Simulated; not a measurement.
# Ge8Ag8Li16, r2SCAN: a self-consistent calculation at fixed positions

Program: an electronic-structure code (development build), plane waves with its own PAW datasets. The cell is a slab in vacuum. It was generated, and needn't be a real material.

## Input

Lengths are in Å, energies in eV and positions fractional. Keys for the starting density, mixing and convergence are left out.

```yaml
crystal:
  lattice:
    - [4.30315, 0.0, 0.0]
    - [-2.162204, -3.72892, 0.0]
    - [0.0, 0.0, 36.345499]
  atoms:
    - { symbol: Ge, position: [0.836975, 0.898049, 0.396489] }
    - { symbol: Ge, position: [0.960228, 0.461539, 0.795397] }
    - { symbol: Ge, position: [0.337535, 0.66941, 0.110654] }
    - { symbol: Ge, position: [0.471875, 0.194674, 0.521499] }
    - { symbol: Ge, position: [0.468839, 0.233493, 0.294967] }
    - { symbol: Ge, position: [0.681177, 0.902302, 0.69116] }
    - { symbol: Ge, position: [0.599321, 0.205091, 0.214154] }
    - { symbol: Ge, position: [0.707698, 0.862487, 0.618713] }
    - { symbol: Ag, position: [1.2e-05, 0.986078, 0.005252] }
    - { symbol: Ag, position: [0.060441, 0.44487, 0.409267] }
    - { symbol: Ag, position: [0.923758, 0.912098, 0.08799] }
    - { symbol: Ag, position: [0.110128, 0.503558, 0.494002] }
    - { symbol: Ag, position: [0.909359, 0.954332, 0.320426] }
    - { symbol: Ag, position: [0.123055, 0.654043, 0.724931] }
    - { symbol: Ag, position: [0.247355, 0.634111, 0.190249] }
    - { symbol: Ag, position: [0.464008, 0.280002, 0.590895] }
    - { symbol: Li, position: [0.52224, 0.264752, 0.361574] }
    - { symbol: Li, position: [0.700556, 0.828017, 0.775316] }
    - { symbol: Li, position: [0.621083, 0.224916, 0.13868] }
    - { symbol: Li, position: [0.723931, 0.842538, 0.544158] }
    - { symbol: Li, position: [0.149309, 0.566285, 0.34499] }
    - { symbol: Li, position: [0.382821, 0.233093, 0.740464] }
    - { symbol: Li, position: [0.950283, 0.949615, 0.169698] }
    - { symbol: Li, position: [0.090721, 0.620132, 0.567068] }
    - { symbol: Li, position: [0.954542, 0.958965, 0.241652] }
    - { symbol: Li, position: [0.091078, 0.615792, 0.640387] }
    - { symbol: Li, position: [0.231932, 0.536355, 0.263381] }
    - { symbol: Li, position: [0.411102, 0.129129, 0.665737] }
    - { symbol: Li, position: [0.683388, 0.281232, 0.059909] }
    - { symbol: Li, position: [0.740407, 0.881751, 0.463909] }
    - { symbol: Li, position: [0.36513, 0.678176, 0.03381] }
    - { symbol: Li, position: [0.496263, 0.194182, 0.432207] }
kpoints:
  mp_grid: { grid: [5, 5, 1], shift: [0.5, 0.5, 0.0] }
magnetization:
  spin_polarized: false
scf:
  occupations: { method: fermi_dirac }
  lower_state_search: "off"
hamiltonian:
  pseudopotentials: { kind: paw }
  xc: r2scan
basis:
  ecutwfc: 500
```

## Result

- Free energy: -98536.9504 eV per cell, -3079.2797 eV per atom (its zero depends on the PAW datasets)
- Energy extrapolated to zero smearing: -98536.8177 eV per cell
- Valence electrons: 312
- k-points at the start of the run: 13
- Spin: not polarised

Electrons near each atom are the smooth valence density's integral over a sphere (radii in Å: Ge 1.40, Ag 1.40, Li 1.40). The spheres may overlap, only waves up to 11 Å⁻¹ are summed, and the values aren't ionic charges.

| Atom | Electrons |
|---|---|
| Ge 1 | 13.47 |
| Ge 2 | 12.65 |
| Ge 3 | 13.09 |
| Ge 4 | 13.05 |
| Ge 5 | 13.13 |
| Ge 6 | 13.05 |
| Ge 7 | 13.12 |
| Ge 8 | 13.12 |
| Ag 9 | 17.94 |
| Ag 10 | 18.57 |
| Ag 11 | 18.25 |
| Ag 12 | 18.18 |
| Ag 13 | 18.31 |
| Ag 14 | 18.27 |
| Ag 15 | 18.32 |
| Ag 16 | 18.33 |
| Li 17 | 3.00 |
| Li 18 | 2.81 |
| Li 19 | 2.85 |
| Li 20 | 2.97 |
| Li 21 | 3.05 |
| Li 22 | 2.98 |
| Li 23 | 2.88 |
| Li 24 | 2.92 |
| Li 25 | 2.88 |
| Li 26 | 2.91 |
| Li 27 | 2.87 |
| Li 28 | 3.19 |
| Li 29 | 2.76 |
| Li 30 | 2.85 |
| Li 31 | 2.68 |
| Li 32 | 3.01 |

Long-wave Fourier components of the smooth valence density, as its integral over the cell times exp(-iG·r), in electrons:

| h k l | d, Å | Re | Im |
|---|---|---|---|
| 0 0 1 | 36.346 | -55.2 | -40.3 |
| 0 0 2 | 18.173 | -10.7 | -46.8 |
| 0 0 3 | 12.115 | 13.5 | -35.9 |
| 0 0 4 | 9.086 | 10.7 | -12.9 |
| 0 0 5 | 7.269 | 11.1 | 12.4 |
| 0 0 6 | 6.058 | -4.13 | -9.83 |
| 0 0 7 | 5.192 | 0.04 | -4.94 |
| 0 0 8 | 4.543 | -1.90 | 18.3 |
| 0 0 9 | 4.038 | -10.9 | 39.7 |
| 1 -1 0 | 3.732 | -8.38 | 17.0 |
| 0 1 0 | 3.729 | 10.6 | 13.7 |
| 1 0 0 | 3.723 | 30.0 | -1.67 |
| 1 -1 1 | 3.712 | 20.2 | -13.2 |
| 1 -1 -1 | 3.712 | 7.74 | 15.4 |

This state isn't known to be the ground state.
